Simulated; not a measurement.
# S2N2Hf2, PBE: a self-consistent calculation at fixed positions

Program: an electronic-structure code (development build), plane waves with its own PAW datasets. The cell is a known structure type with other elements put in, at an estimated volume. It was generated, and needn't be a real material.

## Input

Lengths are in Å, energies in eV and positions fractional. Keys for the starting density, mixing and convergence are left out.

```yaml
crystal:
  lattice:
    - [3.797701, 0.0, 0.0]
    - [0.0, 3.285129, 0.0]
    - [0.0, 0.0, 7.974572]
  atoms:
    - { symbol: S, position: [0.25, 0.25, 0.3393] }
    - { symbol: S, position: [0.75, 0.75, 0.6607] }
    - { symbol: "N", position: [0.25, 0.25, 0.959] }
    - { symbol: "N", position: [0.75, 0.75, 0.041] }
    - { symbol: Hf, position: [0.25, 0.75, 0.1] }
    - { symbol: Hf, position: [0.75, 0.25, 0.9] }
kpoints:
  mp_grid: { grid: [5, 6, 3], shift: [0.5, 0.5, 0.0] }
magnetization:
  spin_polarized: false
scf:
  occupations: { method: fermi_dirac }
  lower_state_search: "off"
hamiltonian:
  pseudopotentials: { kind: paw }
  xc: pbe
basis:
  ecutwfc: 420
```

## Result

- Free energy: -34018.2277 eV per cell, -5669.7046 eV per atom (its zero depends on the PAW datasets)
- Energy extrapolated to zero smearing: -34018.1296 eV per cell
- Valence electrons: 74
- k-points at the start of the run: 18
- Spin: not polarised

Electrons near each atom are the smooth valence density's integral over a sphere (radii in Å: S 1.32, N 1.02, Hf 1.40). The spheres may overlap, only waves up to 11 Å⁻¹ are summed, and the values aren't ionic charges.

| Atom | Electrons |
|---|---|
| S 1 | 5.18 |
| S 2 | 5.18 |
| N 3 | 5.42 |
| N 4 | 5.42 |
| Hf 5 | 25.17 |
| Hf 6 | 25.17 |

Long-wave Fourier components of the smooth valence density, as its integral over the cell times exp(-iG·r), in electrons:

| h k l | d, Å | Re | Im |
|---|---|---|---|
| 0 0 1 | 7.975 | 42.7 | 0.00 |
| 0 0 2 | 3.987 | 16.5 | 0.00 |
| 1 0 1 | 3.429 | -25.6 | 0.00 |
| 1 0 -1 | 3.429 | 25.6 | 0.00 |
| 0 1 1 | 3.038 | 17.9 | 0.00 |
| 0 1 -1 | 3.038 | -17.9 | 0.00 |
| 1 0 2 | 2.750 | -24.2 | 0.00 |
| 1 0 -2 | 2.750 | 24.2 | 0.00 |
| 0 0 3 | 2.658 | -1.31 | 0.00 |
| 0 1 2 | 2.535 | 35.5 | 0.00 |
| 0 1 -2 | 2.535 | -35.5 | 0.00 |
| 1 1 0 | 2.485 | 20.9 | 0.00 |
| 1 -1 0 | 2.485 | -20.9 | 0.00 |
| 1 1 1 | 2.372 | 19.7 | 0.00 |

This state isn't known to be the ground state.
